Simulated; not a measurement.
# PSi3Cu4Gd3, r2SCAN: a self-consistent calculation at fixed positions

Program: an electronic-structure code (development build), plane waves with its own PAW datasets. The cell is a crystal's, with a point defect. It was generated, and needn't be a real material.

## Input

Lengths are in Å, energies in eV and positions fractional. Keys for the starting density, mixing and convergence are left out.

```yaml
crystal:
  lattice:
    - [0.000152, 0.002114, 4.167402]
    - [0.001082, -6.476354, -0.003281]
    - [6.869477, 3.235973, -2.08181]
  atoms:
    - { symbol: P, position: [0.489959, 0.803956, 0.000822] }
    - { symbol: Si, position: [0.499597, 0.197729, 0.99542] }
    - { symbol: Cu, position: [0.313381, 0.13527, 0.651354] }
    - { symbol: Cu, position: [0.693833, 0.858203, 0.355988] }
    - { symbol: Cu, position: [0.318522, 0.509693, 0.646017] }
    - { symbol: Cu, position: [0.672514, 0.490314, 0.345947] }
    - { symbol: Gd, position: [0.992176, 0.49994, 0.998706] }
    - { symbol: Gd, position: [0.136871, 0.124373, 0.262068] }
    - { symbol: Gd, position: [0.861066, 0.869511, 0.732767] }
    - { symbol: Si, position: [0.22692, 0.714782, 0.436469] }
    - { symbol: Si, position: [0.791599, 0.29628, 0.582824] }
kpoints:
  mp_grid: { grid: [5, 3, 3], shift: [0.5, 0.0, 0.0] }
magnetization:
  spin_polarized: false
scf:
  occupations: { method: fermi_dirac, width: 0.0453 }
  lower_state_search: standard
hamiltonian:
  pseudopotentials: { kind: paw }
  xc: r2scan
basis:
  ecutwfc: 500
```

## Result

- Free energy: -57223.1462 eV per cell, -5202.1042 eV per atom (its zero depends on the PAW datasets)
- Energy extrapolated to zero smearing: -57223.0923 eV per cell
- Valence electrons: 147
- k-points at the start of the run: 23
- Spin: not polarised

Electrons near each atom are the smooth valence density's integral over a sphere (radii in Å: P 1.39, Si 1.40, Cu 1.40, Gd 1.40). The spheres may overlap, only waves up to 11 Å⁻¹ are summed, and the values aren't ionic charges.

| Atom | Electrons |
|---|---|
| P 1 | 4.60 |
| Si 2 | 3.41 |
| Cu 3 | 18.84 |
| Cu 4 | 18.80 |
| Cu 5 | 18.83 |
| Cu 6 | 18.81 |
| Gd 7 | 15.90 |
| Gd 8 | 15.91 |
| Gd 9 | 15.95 |
| Si 10 | 3.60 |
| Si 11 | 3.54 |

Long-wave Fourier components of the smooth valence density, as its integral over the cell times exp(-iG·r), in electrons:

| h k l | d, Å | Re | Im |
|---|---|---|---|
| 0 0 1 | 6.870 | -28.0 | 0.48 |
| 0 1 0 | 5.859 | -5.71 | 1.76 |
| 0 1 -1 | 5.857 | -7.18 | -1.15 |
| 1 0 0 | 3.988 | -0.68 | 0.39 |
| 1 0 -1 | 3.988 | -4.98 | 0.15 |
| 0 1 1 | 3.740 | -3.61 | 0.16 |
| 0 1 -2 | 3.739 | -3.62 | 2.18 |
| 1 -1 0 | 3.506 | 34.0 | -0.38 |
| 1 1 -1 | 3.503 | 30.0 | -0.74 |
| 0 0 2 | 3.435 | -23.8 | -0.80 |
| 0 2 -1 | 3.238 | -7.71 | 0.08 |
| 1 -1 -1 | 3.123 | -24.5 | 1.00 |
| 1 -1 1 | 3.123 | -29.6 | -2.54 |
| 1 1 0 | 3.121 | -25.1 | -1.10 |

This state isn't known to be the ground state.
